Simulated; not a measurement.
# Pd3Gd3Mg3, r2SCAN: a self-consistent calculation at fixed positions

Program: an electronic-structure code (development build), plane waves with its own PAW datasets. The cell is strained, with displaced atoms. It was generated, and needn't be a real material.

## Input

Lengths are in Å, energies in eV and positions fractional. Keys for the starting density, mixing and convergence are left out.

```yaml
crystal:
  lattice:
    - [8.02715, -0.066651, -0.022721]
    - [-4.071297, 6.640837, -0.033516]
    - [-0.01224, -0.027916, 3.961286]
  atoms:
    - { symbol: Pd, position: [0.350902, 0.694459, 0.528623] }
    - { symbol: Pd, position: [0.645279, 0.322256, 0.477621] }
    - { symbol: Gd, position: [0.41687, 0.017176, 0.963562] }
    - { symbol: Gd, position: [0.583425, 0.609181, 0.017411] }
    - { symbol: Gd, position: [0.002742, 0.395265, 0.946621] }
    - { symbol: Pd, position: [0.00276, 0.010531, 0.973707] }
    - { symbol: Mg, position: [0.752845, 0.000742, 0.487193] }
    - { symbol: Mg, position: [0.231168, 0.228947, 0.554327] }
    - { symbol: Mg, position: [0.015317, 0.776709, 0.449815] }
kpoints:
  mp_grid: { grid: [3, 3, 5], shift: [0.0, 0.0, 0.0] }
magnetization:
  spin_polarized: false
scf:
  occupations: { method: fermi_dirac }
  lower_state_search: standard
hamiltonian:
  pseudopotentials: { kind: paw }
  xc: r2scan
basis:
  ecutwfc: 500
```

## Result

- Free energy: -54756.4819 eV per cell, -6084.0535 eV per atom (its zero depends on the PAW datasets)
- Energy extrapolated to zero smearing: -54756.2884 eV per cell
- Valence electrons: 138
- k-points at the start of the run: 23
- Spin: not polarised

Electrons near each atom are the smooth valence density's integral over a sphere (radii in Å: Pd 1.40, Gd 1.40, Mg 1.40). The spheres may overlap, only waves up to 11 Å⁻¹ are summed, and the values aren't ionic charges.

| Atom | Electrons |
|---|---|
| Pd 1 | 17.32 |
| Pd 2 | 17.29 |
| Gd 3 | 15.87 |
| Gd 4 | 15.81 |
| Gd 5 | 15.81 |
| Pd 6 | 17.42 |
| Mg 7 | 9.01 |
| Mg 8 | 9.10 |
| Mg 9 | 8.93 |

Long-wave Fourier components of the smooth valence density, as the integral over the cell of the density times exp(-iG·r), in electrons:

| h k l | d, Å | Re | Im |
|---|---|---|---|
| 1 -1 0 | 6.912 | 0.40 | 2.77 |
| 1 0 0 | 6.808 | -4.66 | -1.59 |
| 0 1 0 | 6.606 | 6.45 | -1.87 |
| 2 -1 0 | 4.013 | 17.8 | 11.5 |
| 0 0 1 | 3.961 | 0.47 | 8.18 |
| 1 -2 0 | 3.889 | 19.9 | -11.7 |
| 1 1 0 | 3.834 | 17.8 | -13.0 |
| 2 -2 0 | 3.456 | 9.84 | 1.97 |
| 1 0 -1 | 3.442 | 2.89 | -2.42 |
| 1 -1 1 | 3.440 | 5.43 | 0.92 |
| 1 -1 -1 | 3.434 | 17.4 | 5.69 |
| 0 1 -1 | 3.418 | 2.06 | -3.92 |
| 1 0 1 | 3.405 | 19.3 | 2.53 |
| 2 0 0 | 3.404 | 21.6 | -3.98 |

This state isn't known to be the ground state. Spin polarisation was switched off, and a magnetic state may lie much lower.
